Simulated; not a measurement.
# Ru12B8Th4, PBE: a self-consistent calculation at fixed positions

Program: an electronic-structure code (development build), plane waves with its own PAW datasets. The cell is disordered. It was generated, and needn't be a real material.

## Input

Lengths are in Å, energies in eV and positions fractional. Keys for the starting density, mixing and convergence are left out.

```yaml
crystal:
  lattice:
    - [6.894756, -1.672139, 0.014951]
    - [-0.530098, 6.199419, -1.038772]
    - [-0.591328, -0.026796, 7.914114]
  atoms:
    - { symbol: Ru, position: [0.451752, 0.364258, 0.441311] }
    - { symbol: Ru, position: [0.993464, 0.975667, 0.646111] }
    - { symbol: Ru, position: [0.889641, 0.675827, 0.858461] }
    - { symbol: Ru, position: [0.120438, 0.183199, 0.269927] }
    - { symbol: Ru, position: [0.611925, 0.071596, 0.399713] }
    - { symbol: Ru, position: [0.950215, 0.341877, 0.490869] }
    - { symbol: Ru, position: [0.887084, 0.662085, 0.373151] }
    - { symbol: Ru, position: [0.125876, 0.472732, 0.785925] }
    - { symbol: Ru, position: [0.213967, 0.917419, 0.056974] }
    - { symbol: Ru, position: [0.296948, 0.185338, 0.848723] }
    - { symbol: Ru, position: [0.348112, 0.955669, 0.584664] }
    - { symbol: Ru, position: [0.639314, 0.767733, 0.545426] }
    - { symbol: B, position: [0.112706, 0.320694, 0.005053] }
    - { symbol: B, position: [0.972303, 0.031786, 0.932676] }
    - { symbol: B, position: [0.816991, 0.675636, 0.112152] }
    - { symbol: B, position: [0.260777, 0.538414, 0.549276] }
    - { symbol: B, position: [0.086625, 0.68882, 0.59488] }
    - { symbol: B, position: [0.302018, 0.989663, 0.326996] }
    - { symbol: B, position: [0.199611, 0.250868, 0.568108] }
    - { symbol: B, position: [0.774681, 0.993519, 0.107062] }
    - { symbol: Th, position: [0.600419, 0.291811, 0.123388] }
    - { symbol: Th, position: [0.521808, 0.745896, 0.872659] }
    - { symbol: Th, position: [0.728541, 0.20316, 0.755495] }
    - { symbol: Th, position: [0.373862, 0.639931, 0.222079] }
kpoints:
  mp_grid: { grid: [3, 3, 3], shift: [0.5, 0.0, 0.0] }
magnetization:
  spin_polarized: false
scf:
  occupations: { method: fermi_dirac, width: 0.0365 }
  lower_state_search: "off"
hamiltonian:
  pseudopotentials: { kind: paw }
  xc: pbe
basis:
  ecutwfc: 420
```

## Result

- Free energy: -124716.1891 eV per cell, -5196.5079 eV per atom (its zero depends on the PAW datasets)
- Energy extrapolated to zero smearing: -124716.1457 eV per cell
- Valence electrons: 264
- k-points at the start of the run: 14
- Spin: not polarised

Electrons near each atom are the smooth valence density's integral over a sphere (radii in Å: Ru 1.40, B 1.15, Th 1.40). The spheres may overlap, only waves up to 11 Å⁻¹ are summed, and the values aren't ionic charges.

| Atom | Electrons |
|---|---|
| Ru 1 | 15.88 |
| Ru 2 | 15.85 |
| Ru 3 | 15.63 |
| Ru 4 | 15.53 |
| Ru 5 | 15.90 |
| Ru 6 | 15.93 |
| Ru 7 | 15.43 |
| Ru 8 | 15.91 |
| Ru 9 | 15.57 |
| Ru 10 | 15.67 |
| Ru 11 | 15.80 |
| Ru 12 | 15.73 |
| B 13 | 3.05 |
| B 14 | 3.14 |
| B 15 | 2.89 |
| B 16 | 3.31 |
| B 17 | 3.42 |
| B 18 | 3.35 |
| B 19 | 3.43 |
| B 20 | 2.71 |
| Th 21 | 8.99 |
| Th 22 | 8.94 |
| Th 23 | 9.08 |
| Th 24 | 8.97 |

Long-wave Fourier components of the smooth valence density, as its integral over the cell times exp(-iG·r), in electrons:

| h k l | d, Å | Re | Im |
|---|---|---|---|
| 0 0 1 | 7.768 | -36.3 | 14.9 |
| 1 0 0 | 6.681 | 10.4 | -15.5 |
| 0 1 0 | 5.877 | 16.7 | -6.25 |
| 1 0 -1 | 5.420 | 3.43 | -33.6 |
| 1 -1 0 | 5.380 | 9.63 | -14.2 |
| 0 1 -1 | 5.195 | 7.85 | 5.55 |
| 1 0 1 | 4.772 | 10.8 | -2.38 |
| 1 -1 1 | 4.584 | -1.40 | -16.0 |
| 0 1 1 | 4.304 | -11.1 | 8.08 |
| 1 -1 -1 | 4.278 | 9.51 | -13.9 |
| 0 0 2 | 3.884 | 11.4 | 20.3 |
| 1 1 0 | 3.830 | -31.9 | -8.95 |
| 1 1 -1 | 3.744 | 15.2 | 13.0 |
| 0 1 -2 | 3.573 | -5.38 | 36.7 |

This state isn't known to be the ground state.
